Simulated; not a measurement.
# Nd2Cr2O8, PBE: a self-consistent calculation at fixed positions

Program: an electronic-structure code (development build), plane waves with its own PAW datasets. The cell matches entry 1008134 of the Crystallography Open Database, at 0.991 times its volume per atom.

## Input

Lengths are in Å, energies in eV and positions fractional. Keys for the starting density, mixing and convergence are left out.

```yaml
crystal:
  lattice:
    - [-3.64474, 3.64474, 3.191578]
    - [3.64474, -3.64474, 3.191578]
    - [3.64474, 3.64474, -3.191578]
  atoms:
    - { symbol: Nd, position: [0.0, 0.0, 0.0] }
    - { symbol: Nd, position: [0.75, 0.25, 0.5] }
    - { symbol: Cr, position: [0.5, 0.5, 0.0] }
    - { symbol: Cr, position: [0.25, 0.75, 0.5] }
    - { symbol: O, position: [0.514, 0.332, 0.182] }
    - { symbol: O, position: [0.082, 0.4, 0.318] }
    - { symbol: O, position: [0.15, 0.332, 0.818] }
    - { symbol: O, position: [0.082, 0.764, 0.682] }
    - { symbol: O, position: [0.236, 0.918, 0.318] }
    - { symbol: O, position: [0.668, 0.486, 0.818] }
    - { symbol: O, position: [0.6, 0.918, 0.682] }
    - { symbol: O, position: [0.668, 0.85, 0.182] }
kpoints:
  mp_grid: { grid: [4, 4, 4], shift: [0.5, 0.5, 0.5] }
magnetization:
  spin_polarized: false
scf:
  occupations: { method: fermi_dirac }
  lower_state_search: "off"
hamiltonian:
  pseudopotentials: { kind: paw }
  xc: pbe
basis:
  ecutwfc: 420
```

## Result

- Free energy: -25965.2469 eV per cell, -2163.7706 eV per atom (its zero depends on the PAW datasets)
- Energy extrapolated to zero smearing: -25964.6617 eV per cell
- Valence electrons: 104
- k-points at the start of the run: 11
- Spin: not polarised

Electrons near each atom are the smooth valence density's integral over a sphere (radii in Å: Nd 1.40, Cr 1.40, O 0.95). The spheres may overlap, only waves up to 11 Å⁻¹ are summed, and the values aren't ionic charges.

| Atom | Electrons |
|---|---|
| Nd 1 | 11.51 |
| Nd 2 | 11.51 |
| Cr 3 | 16.01 |
| Cr 4 | 16.01 |
| O 5 | 5.70 |
| O 6 | 5.70 |
| O 7 | 5.70 |
| O 8 | 5.70 |
| O 9 | 5.70 |
| O 10 | 5.70 |
| O 11 | 5.70 |
| O 12 | 5.70 |

Long-wave Fourier components of the smooth valence density, as its integral over the cell times exp(-iG·r), in electrons:

| h k l | d, Å | Re | Im |
|---|---|---|---|
| 0 1 0 | 4.802 | -3.62 | 3.62 |
| 0 1 -1 | 4.802 | -3.62 | -3.62 |
| 1 0 0 | 4.802 | -3.62 | -3.62 |
| 1 0 -1 | 4.802 | -3.62 | 3.62 |
| 1 -1 -1 | 3.645 | 43.3 | 0.00 |
| 1 -1 1 | 3.645 | 43.3 | 0.00 |
| 0 1 1 | 2.903 | -9.84 | -9.84 |
| 1 -2 0 | 2.903 | -9.84 | 9.84 |
| 1 -2 1 | 2.903 | -9.84 | -9.84 |
| 2 -1 -1 | 2.903 | -9.84 | -9.84 |
| 0 1 -2 | 2.903 | -9.84 | 9.84 |
| 1 0 1 | 2.903 | -9.84 | 9.84 |
| 1 0 -2 | 2.903 | -9.84 | -9.84 |
| 2 -1 0 | 2.903 | -9.84 | 9.84 |

This state isn't known to be the ground state.
